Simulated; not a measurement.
# P4Sr4Ag4Ca2H2I2, a composed functional: a self-consistent calculation at fixed positions

Program: an electronic-structure code (development build), plane waves with its own PAW datasets. The cell is a stack of two films. It was generated, and needn't be a real material.

## Input

Lengths are in Å, energies in eV and positions fractional. Keys for the starting density, mixing and convergence are left out.

```yaml
crystal:
  lattice:
    - [4.199466, -0.056151, -0.075828]
    - [-1.21099, 8.987283, 0.069275]
    - [-0.207843, 0.063953, 11.03149]
  atoms:
    - { symbol: P, position: [0.770177, 0.738993, 0.256785] }
    - { symbol: P, position: [0.348162, 0.912887, 0.579156] }
    - { symbol: P, position: [0.47292, 0.21005, 0.20559] }
    - { symbol: P, position: [0.070193, 0.394624, 0.519619] }
    - { symbol: Sr, position: [0.118975, 0.485682, 0.234439] }
    - { symbol: Sr, position: [0.70011, 0.660005, 0.547016] }
    - { symbol: Sr, position: [0.307602, 0.891196, 0.075843] }
    - { symbol: Sr, position: [0.900501, 0.069139, 0.386144] }
    - { symbol: Ag, position: [0.949372, 0.152659, 0.111611] }
    - { symbol: Ag, position: [0.57901, 0.342392, 0.422139] }
    - { symbol: Ag, position: [0.690912, 0.622613, 0.055734] }
    - { symbol: Ag, position: [0.27105, 0.804006, 0.368309] }
    - { symbol: Ca, position: [0.613369, 0.111254, 0.883517] }
    - { symbol: Ca, position: [0.131589, 0.436612, 0.718445] }
    - { symbol: H, position: [0.608214, 0.282599, 0.728259] }
    - { symbol: H, position: [0.138287, 0.28123, 0.8853] }
    - { symbol: I, position: [0.625991, 0.606332, 0.888393] }
    - { symbol: I, position: [0.11262, 0.950184, 0.720869] }
kpoints:
  mp_grid: { grid: [4, 2, 2], shift: [0.0, 0.5, 0.5] }
magnetization:
  spin_polarized: false
scf:
  occupations: { method: fermi_dirac }
  lower_state_search: "off"
hamiltonian:
  pseudopotentials: { kind: paw }
  xc:
    exchange: { pbe: { weight: 1.0, kappa: 0.586, mu: 0.1239 } }
    correlation: lda
total_charge: -1
basis:
  ecutwfc: 420
```

## Result

- Free energy: -65976.0634 eV per cell, -3665.3369 eV per atom (its zero depends on the PAW datasets)
- Energy extrapolated to zero smearing: -65975.9857 eV per cell
- Valence electrons: 193
- k-points at the start of the run: 8
- Spin: not polarised

Electrons near each atom are the smooth valence density's integral over a sphere (radii in Å: P 1.39, Sr 1.40, Ag 1.40, Ca 1.40, H 0.66, I 1.40). The spheres may overlap, only waves up to 11 Å⁻¹ are summed, and the values aren't ionic charges.

| Atom | Electrons |
|---|---|
| P 1 | 4.72 |
| P 2 | 5.48 |
| P 3 | 4.68 |
| P 4 | 4.94 |
| Sr 5 | 8.15 |
| Sr 6 | 8.15 |
| Sr 7 | 8.15 |
| Sr 8 | 8.11 |
| Ag 9 | 18.34 |
| Ag 10 | 18.34 |
| Ag 11 | 19.45 |
| Ag 12 | 18.33 |
| Ca 13 | 8.52 |
| Ca 14 | 8.82 |
| H 15 | 0.63 |
| H 16 | 0.62 |
| I 17 | 16.60 |
| I 18 | 15.68 |

Long-wave Fourier components of the smooth valence density, as its integral over the cell times exp(-iG·r), in electrons:

| h k l | d, Å | Re | Im |
|---|---|---|---|
| 0 0 1 | 11.025 | 3.44 | -20.0 |
| 0 1 0 | 8.970 | -3.23 | 11.1 |
| 0 1 1 | 6.994 | -5.71 | 4.70 |
| 0 1 -1 | 6.922 | 4.02 | 3.93 |
| 0 0 2 | 5.513 | 8.23 | 7.64 |
| 0 1 2 | 4.719 | -16.4 | -3.46 |
| 0 1 -2 | 4.675 | -9.26 | 11.5 |
| 0 2 0 | 4.485 | 0.64 | -11.7 |
| 0 2 1 | 4.170 | 6.05 | -24.8 |
| 1 0 0 | 4.152 | -2.29 | 9.29 |
| 0 2 -1 | 4.139 | 10.6 | -78.4 |
| 1 -1 0 | 3.998 | 12.4 | -12.0 |
| 1 0 -1 | 3.932 | -1.11 | 22.1 |
| 1 0 1 | 3.842 | 2.80 | 20.7 |

This state isn't known to be the ground state.
